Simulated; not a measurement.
# NaBr, PBE: a self-consistent calculation at fixed positions

Program: an electronic-structure code (development build), plane waves with its own PAW datasets. The cell matches entry 9007466 of the Crystallography Open Database, at 0.960 times its volume per atom.

## Input

Lengths are in Å, energies in eV and positions fractional. Keys for the starting density, mixing and convergence are left out.

```yaml
crystal:
  lattice:
    - [0.0, 2.958869, 2.958869]
    - [2.958869, 0.0, 2.958869]
    - [2.958869, 2.958869, 0.0]
  atoms:
    - { symbol: Na, position: [0.0, 0.0, 0.0] }
    - { symbol: Br, position: [0.5, 0.5, 0.5] }
kpoints:
  mp_grid: { grid: [5, 5, 5], shift: [0.0, 0.0, 0.0] }
magnetization:
  spin_polarized: false
scf:
  occupations: { method: fermi_dirac }
  lower_state_search: "off"
hamiltonian:
  pseudopotentials: { kind: paw }
  xc: pbe
basis:
  ecutwfc: 420
```

## Result

- Free energy: -4272.7512 eV per cell, -2136.3756 eV per atom (its zero depends on the PAW datasets)
- Energy extrapolated to zero smearing: -4272.7512 eV per cell
- Valence electrons: 16
- k-points at the start of the run: 10
- Spin: not polarised

Electrons near each atom are the smooth valence density's integral over a sphere (radii in Å: Na 1.40, Br 1.40). The spheres may overlap, only waves up to 11 Å⁻¹ are summed, and the values aren't ionic charges.

| Atom | Electrons |
|---|---|
| Na 1 | 8.23 |
| Br 2 | 6.13 |

Long-wave Fourier components of the smooth valence density, as its integral over the cell times exp(-iG·r), in electrons:

| h k l | d, Å | Re | Im |
|---|---|---|---|
| 0 0 1 | 3.417 | 3.37 | 0.00 |
| 0 1 0 | 3.417 | 3.37 | 0.00 |
| 1 0 0 | 3.417 | 3.37 | 0.00 |
| 1 1 1 | 3.417 | 3.37 | 0.00 |
| 0 1 1 | 2.959 | 9.42 | 0.00 |
| 1 0 1 | 2.959 | 9.42 | 0.00 |
| 1 1 0 | 2.959 | 9.42 | 0.00 |
| 0 1 -1 | 2.092 | 6.45 | 0.00 |
| 1 0 -1 | 2.092 | 6.45 | 0.00 |
| 1 1 2 | 2.092 | 6.45 | 0.00 |
| 1 2 1 | 2.092 | 6.45 | 0.00 |
| 1 -1 0 | 2.092 | 6.45 | 0.00 |
| 2 1 1 | 2.092 | 6.45 | 0.00 |
| 0 1 2 | 1.784 | 4.56 | 0.00 |

This state isn't known to be the ground state.
